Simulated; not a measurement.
# Cu4Sc4O8, PBE +U: a self-consistent calculation at fixed positions

Program: an electronic-structure code (development build), plane waves with its own PAW datasets. The cell matches entry 4000158 of the Crystallography Open Database, at 0.985 times its volume per atom.

## Input

Lengths are in Å, energies in eV and positions fractional. Keys for the starting density, mixing and convergence are left out.

```yaml
crystal:
  lattice:
    - [1.59989194, 2.77126894, 0.0]
    - [4.79987482, -2.77126894, 0.0]
    - [0.0, 0.0, 11.35012424]
  atoms:
    - { symbol: Cu, position: [0.0, 0.3333, 0.25] }
    - { symbol: Cu, position: [0.5, 0.8333, 0.25] }
    - { symbol: Cu, position: [0.49995, 0.16665, 0.75] }
    - { symbol: Cu, position: [0.99995, 0.66665, 0.75] }
    - { symbol: Sc, position: [0.0, 0.0, 0.0] }
    - { symbol: Sc, position: [0.5, 0.5, 0.0] }
    - { symbol: Sc, position: [0.0, 0.0, 0.5] }
    - { symbol: Sc, position: [0.5, 0.5, 0.5] }
    - { symbol: O, position: [0.0, 0.3333, 0.08943] }
    - { symbol: O, position: [0.5, 0.8333, 0.08943] }
    - { symbol: O, position: [0.49995, 0.16665, 0.58943] }
    - { symbol: O, position: [0.99995, 0.66665, 0.58943] }
    - { symbol: O, position: [0.0, 0.3333, 0.41057] }
    - { symbol: O, position: [0.5, 0.8333, 0.41057] }
    - { symbol: O, position: [5.0e-05, 0.66665, 0.91057] }
    - { symbol: O, position: [0.50005, 0.16665, 0.91057] }
kpoints:
  mp_grid: { grid: [6, 3, 2], shift: [0.0, 0.0, 0.0] }
magnetization:
  spin_polarized: false
scf:
  occupations: { method: fermi_dirac }
hamiltonian:
  pseudopotentials: { kind: paw }
  xc: pbe
  hubbard: { projectors: atomic, sites: [{ species: Cu, l: d, u_eff: 4.13 }] }
basis:
  ecutwfc: 420
```

## Result

- Free energy: -39599.7771 eV per cell, -2474.9861 eV per atom (its zero depends on the PAW datasets)
- Energy extrapolated to zero smearing: -39599.7771 eV per cell
- Valence electrons: 168
- k-points at the start of the run: 20
- Spin: not polarised

Electrons near each atom are the smooth valence density's integral over a sphere (radii in Å: Cu 1.40, Sc 1.40, O 0.95). The spheres may overlap, only waves up to 11 Å⁻¹ are summed, and the values aren't ionic charges.

| Atom | Electrons |
|---|---|
| Cu 1 | 19.07 |
| Cu 2 | 19.07 |
| Cu 3 | 19.07 |
| Cu 4 | 19.07 |
| Sc 5 | 10.04 |
| Sc 6 | 10.04 |
| Sc 7 | 10.04 |
| Sc 8 | 10.04 |
| O 9 | 5.79 |
| O 10 | 5.79 |
| O 11 | 5.79 |
| O 12 | 5.79 |
| O 13 | 5.79 |
| O 14 | 5.79 |
| O 15 | 5.79 |
| O 16 | 5.79 |

Eigenvalues of the Hubbard occupation matrices (for one spin):

- Cu 1 3d: 0.92 1.00 1.00 1.00 1.00
- Cu 2 3d: 0.92 1.00 1.00 1.00 1.00
- Cu 3 3d: 0.92 1.00 1.00 1.00 1.00
- Cu 4 3d: 0.92 1.00 1.00 1.00 1.00

Long-wave Fourier components of the smooth valence density, as its integral over the cell times exp(-iG·r), in electrons:

| h k l | d, Å | Re | Im |
|---|---|---|---|
| 0 0 2 | 5.675 | -14.2 | 0.00 |
| 0 0 4 | 2.837 | 59.5 | 0.00 |
| 1 -1 0 | 2.771 | -21.7 | 0.00 |
| 0 2 0 | 2.771 | -21.7 | -0.01 |
| 1 1 0 | 2.771 | -21.7 | -0.01 |
| 1 -1 1 | 2.692 | 63.2 | 0.00 |
| 1 -1 -1 | 2.692 | -63.2 | 0.00 |
| 0 2 1 | 2.692 | 63.2 | 0.02 |
| 0 2 -1 | 2.692 | -63.2 | -0.02 |
| 1 1 1 | 2.692 | -63.2 | -0.02 |
| 1 1 -1 | 2.692 | 63.2 | 0.02 |
| 1 -1 2 | 2.490 | 40.9 | 0.00 |
| 1 -1 -2 | 2.490 | 40.9 | 0.00 |
| 0 2 2 | 2.490 | 40.9 | 0.01 |

This state isn't known to be the ground state.
